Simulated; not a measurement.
# I2C2O2, a composed functional: a self-consistent calculation at fixed positions

Program: an electronic-structure code (development build), plane waves with its own PAW datasets. The cell is a known structure type with other elements put in, then strained and with its atoms displaced. It was generated, and needn't be a real material.

## Input

Lengths are in Å, energies in eV and positions fractional. Keys for the starting density, mixing and convergence are left out.

```yaml
crystal:
  lattice:
    - [3.585551, 0.043843, -0.013683]
    - [0.043843, 3.724659, 0.020499]
    - [-0.031397, 0.04704, 8.372778]
  atoms:
    - { symbol: I, position: [0.231087, 0.28778, 0.66626] }
    - { symbol: I, position: [0.752124, 0.7497, 0.339759] }
    - { symbol: C, position: [0.272636, 0.257626, 0.206508] }
    - { symbol: C, position: [0.74383, 0.75119, 0.786249] }
    - { symbol: O, position: [0.758602, 0.270361, 0.993243] }
    - { symbol: O, position: [0.198282, 0.730655, 0.98918] }
kpoints:
  mp_grid: { grid: [5, 5, 2], shift: [0.5, 0.5, 0.5] }
magnetization:
  spin_polarized: false
scf:
  occupations: { method: fermi_dirac }
  lower_state_search: "off"
hamiltonian:
  pseudopotentials: { kind: paw }
  xc: { exchange: pbe, correlation: lyp }
basis:
  ecutwfc: 420
```

## Result

- Free energy: -16636.0510 eV per cell, -2772.6752 eV per atom (its zero depends on the PAW datasets)
- Energy extrapolated to zero smearing: -16635.9797 eV per cell
- Valence electrons: 54
- k-points at the start of the run: 25
- Spin: not polarised

Electrons near each atom are the smooth valence density's integral over a sphere (radii in Å: I 1.40, C 1.06, O 0.95). The spheres may overlap, only waves up to 11 Å⁻¹ are summed, and the values aren't ionic charges.

| Atom | Electrons |
|---|---|
| I 1 | 14.94 |
| I 2 | 14.94 |
| C 3 | 2.89 |
| C 4 | 2.92 |
| O 5 | 5.15 |
| O 6 | 5.15 |

Long-wave Fourier components of the smooth valence density, as its integral over the cell times exp(-iG·r), in electrons:

| h k l | d, Å | Re | Im |
|---|---|---|---|
| 0 0 1 | 8.372 | -2.81 | 0.98 |
| 0 0 2 | 4.186 | -6.41 | 1.32 |
| 0 1 0 | 3.724 | -4.09 | 0.35 |
| 1 0 0 | 3.585 | 2.83 | 0.35 |
| 0 1 1 | 3.417 | 14.2 | -2.80 |
| 0 1 -1 | 3.388 | -13.8 | 1.54 |
| 1 0 -1 | 3.305 | -13.3 | -1.56 |
| 1 0 1 | 3.286 | 15.0 | 1.06 |
| 0 1 2 | 2.798 | -18.4 | 2.27 |
| 0 0 3 | 2.791 | 24.2 | 0.08 |
| 0 1 -2 | 2.767 | 18.5 | -1.47 |
| 1 0 -2 | 2.733 | 19.0 | 1.30 |
| 1 0 2 | 2.712 | -16.6 | 0.11 |
| 1 1 0 | 2.614 | -13.7 | 2.39 |

This state isn't known to be the ground state.
